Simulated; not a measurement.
# CH4, B3LYP: a self-consistent calculation at fixed positions

Program: an electronic-structure code (development build), plane waves with its own PAW datasets. The system is an isolated atom, molecule or cluster in a periodic box.

## Input

Lengths are in Å, energies in eV and positions fractional. Keys for the starting density, mixing and convergence are left out.

```yaml
crystal:
  lattice:
    - [8.652648, 0.0, 0.0]
    - [0.0, 8.45718, 0.0]
    - [0.0, 0.0, 8.690365]
  atoms:
    - { symbol: C, position: [0.527818204, 0.505794419, 0.486951431] }
    - { symbol: H, position: [0.558453984, 0.583391598, 0.405429704] }
    - { symbol: H, position: [0.515570211, 0.562744659, 0.594570296] }
    - { symbol: H, position: [0.592802992, 0.416608402, 0.491405812] }
    - { symbol: H, position: [0.407197008, 0.456845839, 0.465309331] }
kpoints:
  mp_grid: { grid: [1, 1, 1], shift: [0, 0, 0] }
magnetization:
  spin_polarized: false
scf:
  occupations: { method: fermi_dirac }
hamiltonian:
  pseudopotentials: { kind: paw }
  xc: b3lyp
basis:
  ecutwfc: 420
```

## Result

- Free energy: -317.0474 eV per cell, -63.4095 eV per atom (its zero depends on the PAW datasets)
- Valence electrons: 8
- k-points at the start of the run: 1
- Spin: not polarised

Electrons near each atom are the smooth valence density's integral over a sphere (radii in Å: C 1.06, H 0.66). The spheres may overlap, only waves up to 11 Å⁻¹ are summed, and the values aren't ionic charges.

| Atom | Electrons |
|---|---|
| C 1 | 4.86 |
| H 2 | 1.00 |
| H 3 | 0.92 |
| H 4 | 1.09 |
| H 5 | 0.82 |

Long-wave Fourier components of the smooth valence density, as its integral over the cell times exp(-iG·r), in electrons:

| h k l | d, Å | Re | Im |
|---|---|---|---|
| 0 0 1 | 8.690 | -7.20 | -0.56 |
| 1 0 0 | 8.653 | -7.12 | 1.08 |
| 0 1 0 | 8.457 | -7.19 | 0.25 |
| 1 0 1 | 6.132 | 6.51 | -0.50 |
| 1 0 -1 | 6.132 | 6.33 | -1.43 |
| 0 1 1 | 6.061 | 6.48 | 0.38 |
| 0 1 -1 | 6.061 | 6.50 | -0.61 |
| 1 1 0 | 6.048 | 6.32 | -1.23 |
| 1 -1 0 | 6.048 | 6.51 | -0.63 |
| 1 1 1 | 4.964 | -5.79 | 0.68 |
| 1 1 -1 | 4.964 | -5.67 | 1.35 |
| 1 -1 1 | 4.964 | -5.94 | 0.17 |
| 1 -1 -1 | 4.964 | -5.78 | 1.13 |
| 0 0 2 | 4.345 | 5.29 | 0.94 |

This state isn't known to be the ground state.
